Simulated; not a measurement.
# F6PdZn, PBE0: a self-consistent calculation at fixed positions

Program: an electronic-structure code (development build), plane waves with its own PAW datasets. The cell is strained, with displaced atoms. It was generated, and needn't be a real material.

## Input

Lengths are in Å, energies in eV and positions fractional. Keys for the starting density, mixing and convergence are left out.

```yaml
crystal:
  lattice:
    - [2.458915, 4.319362, 0.011339]
    - [-2.662896, 4.437131, -0.007931]
    - [0.085758, -2.917017, 4.671716]
  atoms:
    - { symbol: F, position: [0.225408, 0.625277, 0.751732] }
    - { symbol: F, position: [0.915823, 0.231428, 0.779976] }
    - { symbol: F, position: [0.605496, 0.916706, 0.762082] }
    - { symbol: F, position: [0.740672, 0.363807, 0.19382] }
    - { symbol: F, position: [0.109138, 0.737456, 0.220639] }
    - { symbol: F, position: [0.365052, 0.077773, 0.224034] }
    - { symbol: Pd, position: [0.988342, 0.00833, 0.001972] }
    - { symbol: Zn, position: [0.490115, 0.48418, 0.481787] }
kpoints:
  mp_grid: { grid: [3, 3, 2], shift: [0, 0, 0] }
magnetization:
  spin_polarized: false
scf:
  occupations: { method: fermi_dirac }
hamiltonian:
  pseudopotentials: { kind: paw }
  xc: pbe0
basis:
  ecutwfc: 420
```

## Result

The hybrid ran on the mesh above. Its free energy and density were then corrected to a 4×4×4 mesh, by adding the change that a PBE run showed between the two meshes.

- Free energy: -15139.3326 eV per cell, -1892.4166 eV per atom (its zero depends on the PAW datasets)
- Valence electrons: 72
- k-points at the start of the run: 10
- Spin: not polarised

Electrons near each atom are the smooth valence density's integral over a sphere (radii in Å: F 0.96, Pd 1.40, Zn 1.40). The spheres may overlap, only waves up to 11 Å⁻¹ are summed, and the values aren't ionic charges.

| Atom | Electrons |
|---|---|
| F 1 | 6.73 |
| F 2 | 6.73 |
| F 3 | 6.73 |
| F 4 | 6.81 |
| F 5 | 6.73 |
| F 6 | 6.79 |
| Pd 7 | 18.48 |
| Zn 8 | 10.93 |

Long-wave Fourier components of the smooth valence density, as its integral over the cell times exp(-iG·r), in electrons:

| h k l | d, Å | Re | Im |
|---|---|---|---|
| 0 0 1 | 4.673 | 10.7 | -0.79 |
| 0 1 0 | 4.285 | 6.94 | -1.67 |
| 1 1 -1 | 4.175 | 7.54 | -0.38 |
| 1 0 0 | 4.146 | 5.88 | -1.22 |
| 0 1 -1 | 3.803 | 24.6 | -3.02 |
| 1 1 0 | 3.713 | 25.6 | 1.82 |
| 1 0 -1 | 3.673 | 25.7 | 1.11 |
| 0 1 1 | 2.759 | 16.0 | -0.06 |
| 1 1 -2 | 2.734 | 15.9 | 0.79 |
| 1 0 1 | 2.734 | 16.0 | 4.09 |
| 1 2 -1 | 2.586 | 5.07 | -0.26 |
| 1 -1 0 | 2.559 | 1.52 | 1.13 |
| 2 1 -1 | 2.485 | 3.18 | 0.36 |
| 0 1 -2 | 2.388 | -0.60 | -1.72 |

This state isn't known to be the ground state.
